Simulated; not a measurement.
# CH4, a composed functional: a self-consistent calculation at fixed positions

Program: an electronic-structure code (development build), plane waves with its own PAW datasets. The system is an isolated atom, molecule or cluster in a periodic box.

## Input

Lengths are in Å, energies in eV and positions fractional. Keys for the starting density, mixing and convergence are left out.

```yaml
crystal:
  lattice:
    - [12.156199, 0.0, 0.0]
    - [0.0, 12.280405, 0.0]
    - [0.0, 0.0, 12.139774]
  atoms:
    - { symbol: C, position: [0.502725706, 0.493912758, 0.516259506] }
    - { symbol: H, position: [0.434149682, 0.468747279, 0.565262915] }
    - { symbol: H, position: [0.53870915, 0.570241351, 0.538600365] }
    - { symbol: H, position: [0.477586168, 0.49371472, 0.434737085] }
    - { symbol: H, position: [0.565850318, 0.429758649, 0.532193373] }
kpoints:
  mp_grid: { grid: [1, 1, 1], shift: [0.0, 0.0, 0.0] }
magnetization:
  spin_polarized: false
scf:
  occupations: { method: fermi_dirac, width: 0.0755 }
  lower_state_search: "off"
hamiltonian:
  pseudopotentials: { kind: paw }
  xc: { exchange: { slater: 0.54, b88: 0.46 }, correlation: pbe }
basis:
  ecutwfc: 420
```

## Result

- Free energy: -306.6813 eV per cell, -61.3363 eV per atom (its zero depends on the PAW datasets)
- Energy extrapolated to zero smearing: -306.6813 eV per cell
- Valence electrons: 8
- k-points at the start of the run: 1
- Spin: not polarised

Electrons near each atom are the smooth valence density's integral over a sphere (radii in Å: C 1.06, H 0.66). The spheres may overlap, only waves up to 11 Å⁻¹ are summed, and the values aren't ionic charges.

| Atom | Electrons |
|---|---|
| C 1 | 4.68 |
| H 2 | 0.88 |
| H 3 | 0.88 |
| H 4 | 0.93 |
| H 5 | 0.83 |

Long-wave Fourier components of the smooth valence density, as its integral over the cell times exp(-iG·r), in electrons:

| h k l | d, Å | Re | Im |
|---|---|---|---|
| 0 1 0 | 12.280 | -7.57 | -0.37 |
| 1 0 0 | 12.156 | -7.57 | 0.16 |
| 0 0 1 | 12.140 | -7.54 | 0.82 |
| 1 1 0 | 8.639 | 7.17 | 0.21 |
| 1 -1 0 | 8.639 | 7.17 | -0.44 |
| 0 1 1 | 8.633 | 7.19 | -0.41 |
| 0 1 -1 | 8.633 | 7.08 | 1.10 |
| 1 0 1 | 8.590 | 7.11 | -0.93 |
| 1 0 -1 | 8.590 | 7.17 | 0.57 |
| 1 1 1 | 7.039 | -6.78 | 0.51 |
| 1 1 -1 | 7.039 | -6.75 | -0.85 |
| 1 -1 1 | 7.039 | -6.69 | 1.15 |
| 1 -1 -1 | 7.039 | -6.83 | -0.27 |
| 0 2 0 | 6.140 | 6.42 | 0.67 |

This state isn't known to be the ground state.
